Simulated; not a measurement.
# Au2F6, r2SCAN: a self-consistent calculation at fixed positions

Program: an electronic-structure code (development build), plane waves with its own PAW datasets. The cell is a known structure type with other elements put in, then strained and with its atoms displaced. It was generated, and needn't be a real material.

## Input

Lengths are in Å, energies in eV and positions fractional. Keys for the starting density, mixing and convergence are left out.

```yaml
crystal:
  lattice:
    - [2.328339, 3.485996, 0.124954]
    - [2.316163, -3.477917, -0.083891]
    - [-0.060226, -0.203247, -6.847562]
  atoms:
    - { symbol: Au, position: [0.209122, 0.790453, 0.735788] }
    - { symbol: Au, position: [0.798328, 0.233331, 0.243323] }
    - { symbol: F, position: [0.619588, 0.685516, 0.763716] }
    - { symbol: F, position: [0.690986, 0.623216, 0.247008] }
    - { symbol: F, position: [0.016337, 0.451355, 0.936278] }
    - { symbol: F, position: [0.050835, 0.442219, 0.57202] }
    - { symbol: F, position: [0.451929, 0.029813, 0.064285] }
    - { symbol: F, position: [0.42284, 0.030279, 0.412975] }
kpoints:
  mp_grid: { grid: [5, 5, 3], shift: [0.5, 0.5, 0.0] }
magnetization:
  spin_polarized: false
scf:
  occupations: { method: fermi_dirac }
  lower_state_search: "off"
hamiltonian:
  pseudopotentials: { kind: paw }
  xc: r2scan
basis:
  ecutwfc: 500
```

## Result

- Free energy: -31171.4474 eV per cell, -3896.4309 eV per atom (its zero depends on the PAW datasets)
- Energy extrapolated to zero smearing: -31171.4052 eV per cell
- Valence electrons: 80
- k-points at the start of the run: 38
- Spin: not polarised

Electrons near each atom are the smooth valence density's integral over a sphere (radii in Å: Au 1.40, F 0.96). The spheres may overlap, only waves up to 11 Å⁻¹ are summed, and the values aren't ionic charges.

| Atom | Electrons |
|---|---|
| Au 1 | 18.29 |
| Au 2 | 18.30 |
| F 3 | 6.70 |
| F 4 | 6.74 |
| F 5 | 6.72 |
| F 6 | 6.82 |
| F 7 | 6.78 |
| F 8 | 6.71 |

Long-wave Fourier components of the smooth valence density, as the integral over the cell of the density times exp(-iG·r), in electrons:

| h k l | d, Å | Re | Im |
|---|---|---|---|
| 0 0 1 | 6.838 | 0.51 | -0.65 |
| 1 0 0 | 3.867 | 1.53 | 2.47 |
| 0 1 0 | 3.857 | -1.40 | 3.22 |
| 1 -1 0 | 3.477 | -31.8 | -1.63 |
| 1 0 -1 | 3.437 | -25.6 | -2.89 |
| 0 0 2 | 3.419 | -22.3 | -1.98 |
| 0 1 1 | 3.386 | -25.7 | -6.84 |
| 0 1 -1 | 3.333 | 24.6 | 5.03 |
| 1 0 1 | 3.299 | 23.2 | 10.4 |
| 1 -1 -1 | 3.177 | -1.43 | -0.54 |
| 1 -1 1 | 3.027 | 0.04 | 1.23 |
| 1 0 -2 | 2.624 | 2.08 | -9.53 |
| 0 1 2 | 2.582 | 1.41 | -10.5 |
| 0 1 -2 | 2.535 | 1.23 | -11.0 |

This state isn't known to be the ground state.
